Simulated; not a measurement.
# C3N3H7, r2SCAN: a self-consistent calculation at fixed positions

Program: an electronic-structure code (development build), plane waves with its own PAW datasets. The system is an isolated atom, molecule or cluster in a periodic box.

## Input

Lengths are in Å, energies in eV and positions fractional. Keys for the starting density, mixing and convergence are left out.

```yaml
crystal:
  lattice:
    - [14.597758, 0.0, 0.0]
    - [0.0, 13.029641, 0.0]
    - [0.0, 0.0, 12.106476]
  atoms:
    - { symbol: C, position: [0.415166156, 0.493083723, 0.456661868] }
    - { symbol: "N", position: [0.357649427, 0.487698219, 0.377176012] }
    - { symbol: "N", position: [0.476386645, 0.578169733, 0.463696043] }
    - { symbol: C, position: [0.560707773, 0.557336545, 0.498332528] }
    - { symbol: "N", position: [0.630361346, 0.642786784, 0.496209715] }
    - { symbol: C, position: [0.401630954, 0.417400854, 0.552672839] }
    - { symbol: H, position: [0.309591328, 0.43439278, 0.373299316] }
    - { symbol: H, position: [0.580531167, 0.479613546, 0.51808781] }
    - { symbol: H, position: [0.690408672, 0.616021677, 0.469374279] }
    - { symbol: H, position: [0.637815603, 0.653149373, 0.579111518] }
    - { symbol: H, position: [0.433999561, 0.346850627, 0.533689379] }
    - { symbol: H, position: [0.332981332, 0.408162078, 0.578169916] }
    - { symbol: H, position: [0.437324585, 0.452522494, 0.626700684] }
kpoints:
  mp_grid: { grid: [1, 1, 1], shift: [0.0, 0.0, 0.0] }
magnetization:
  spin_polarized: false
scf:
  occupations: { method: fermi_dirac }
  lower_state_search: "off"
hamiltonian:
  pseudopotentials: { kind: paw }
  xc: r2scan
basis:
  ecutwfc: 500
```

## Result

- Free energy: -2020.0782 eV per cell, -155.3906 eV per atom (its zero depends on the PAW datasets)
- Energy extrapolated to zero smearing: -2020.0782 eV per cell
- Valence electrons: 34
- k-points at the start of the run: 1
- Spin: not polarised

Electrons near each atom are the smooth valence density's integral over a sphere (radii in Å: C 1.06, N 1.02, H 0.66). The spheres may overlap, only waves up to 11 Å⁻¹ are summed, and the values aren't ionic charges.

| Atom | Electrons |
|---|---|
| C 1 | 4.93 |
| N 2 | 5.44 |
| N 3 | 5.34 |
| C 4 | 4.63 |
| N 5 | 5.43 |
| C 6 | 4.66 |
| H 7 | 1.01 |
| H 8 | 0.89 |
| H 9 | 1.00 |
| H 10 | 0.96 |
| H 11 | 0.91 |
| H 12 | 0.92 |
| H 13 | 0.83 |

Long-wave Fourier components of the smooth valence density, as its integral over the cell times exp(-iG·r), in electrons:

| h k l | d, Å | Re | Im |
|---|---|---|---|
| 1 0 0 | 14.598 | -26.1 | -4.36 |
| 0 1 0 | 13.030 | -28.5 | 4.56 |
| 0 0 1 | 12.107 | -30.2 | -3.67 |
| 1 1 0 | 9.721 | 15.4 | 1.86 |
| 1 -1 0 | 9.721 | 28.5 | 9.01 |
| 1 0 1 | 9.319 | 20.8 | 4.76 |
| 1 0 -1 | 9.319 | 26.1 | 0.23 |
| 0 1 1 | 8.869 | 26.3 | -0.98 |
| 0 1 -1 | 8.869 | 23.8 | -8.50 |
| 1 1 1 | 7.580 | -12.0 | -2.70 |
| 1 1 -1 | 7.580 | -15.1 | 2.80 |
| 1 -1 1 | 7.580 | -21.8 | -9.21 |
| 1 -1 -1 | 7.580 | -29.5 | -5.34 |
| 2 0 0 | 7.299 | 8.67 | 6.07 |

This state isn't known to be the ground state.
